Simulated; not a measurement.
# GaYNi, PBE +U: a self-consistent calculation at fixed positions

Program: an electronic-structure code (development build), plane waves with its own PAW datasets. The cell is a known structure type with other elements put in, then strained and with its atoms displaced. It was generated, and needn't be a real material.

## Input

Lengths are in Å, energies in eV and positions fractional. Keys for the starting density, mixing and convergence are left out.

```yaml
crystal:
  lattice:
    - [0.054272, 2.914848, 3.13177]
    - [3.078135, -0.016404, 3.202447]
    - [2.946808, 2.854198, 0.114923]
  atoms:
    - { symbol: Ga, position: [0.500727, 0.517895, 0.436706] }
    - { symbol: "Y", position: [0.24424, 0.240072, 0.268377] }
    - { symbol: Ni, position: [0.029992, 0.958094, 0.021877] }
kpoints:
  mp_grid: { grid: [5, 5, 5], shift: [0.5, 0.0, 0.5] }
magnetization:
  spin_polarized: false
scf:
  occupations: { method: fermi_dirac }
  lower_state_search: "off"
hamiltonian:
  pseudopotentials: { kind: paw }
  xc: pbe
  hubbard:
    projectors: all-electron-ortho-atomic
    sites: [{ species: Ga, l: d, u_eff: 9.32 }]
basis:
  ecutwfc: 420
```

## Result

- Free energy: -13469.8870 eV per cell, -4489.9623 eV per atom (its zero depends on the PAW datasets)
- Energy extrapolated to zero smearing: -13469.8569 eV per cell
- Valence electrons: 42
- k-points at the start of the run: 63
- Spin: not polarised

Electrons near each atom are the smooth valence density's integral over a sphere (radii in Å: Ga 1.40, Y 1.40, Ni 1.38). The spheres may overlap, only waves up to 11 Å⁻¹ are summed, and the values aren't ionic charges.

| Atom | Electrons |
|---|---|
| Ga 1 | 12.32 |
| Y 2 | 9.46 |
| Ni 3 | 17.74 |

Eigenvalues of the Hubbard occupation matrices (for one spin):

- Ga 1 3d: 1.00 1.00 1.00 1.00 1.00

Long-wave Fourier components of the smooth valence density, as its integral over the cell times exp(-iG·r), in electrons:

| h k l | d, Å | Re | Im |
|---|---|---|---|
| 0 1 0 | 3.536 | 4.72 | -1.32 |
| 1 1 1 | 3.506 | 5.23 | 2.55 |
| 1 0 0 | 3.433 | 4.69 | -8.74 |
| 0 0 1 | 3.338 | 4.64 | -11.6 |
| 1 1 0 | 3.105 | 17.5 | -0.59 |
| 0 1 1 | 2.980 | 16.9 | 4.54 |
| 1 0 1 | 2.892 | 15.8 | -0.51 |
| 1 2 1 | 2.219 | 21.9 | 3.68 |
| 2 1 1 | 2.133 | 20.9 | -0.72 |
| 1 -1 0 | 2.104 | 20.1 | -4.09 |
| 0 1 -1 | 2.099 | 19.4 | 1.31 |
| 1 0 -1 | 2.087 | 20.5 | -2.89 |
| 1 1 2 | 2.048 | 19.0 | 1.89 |
| 2 2 1 | 1.889 | 3.67 | -3.43 |

This state isn't known to be the ground state.
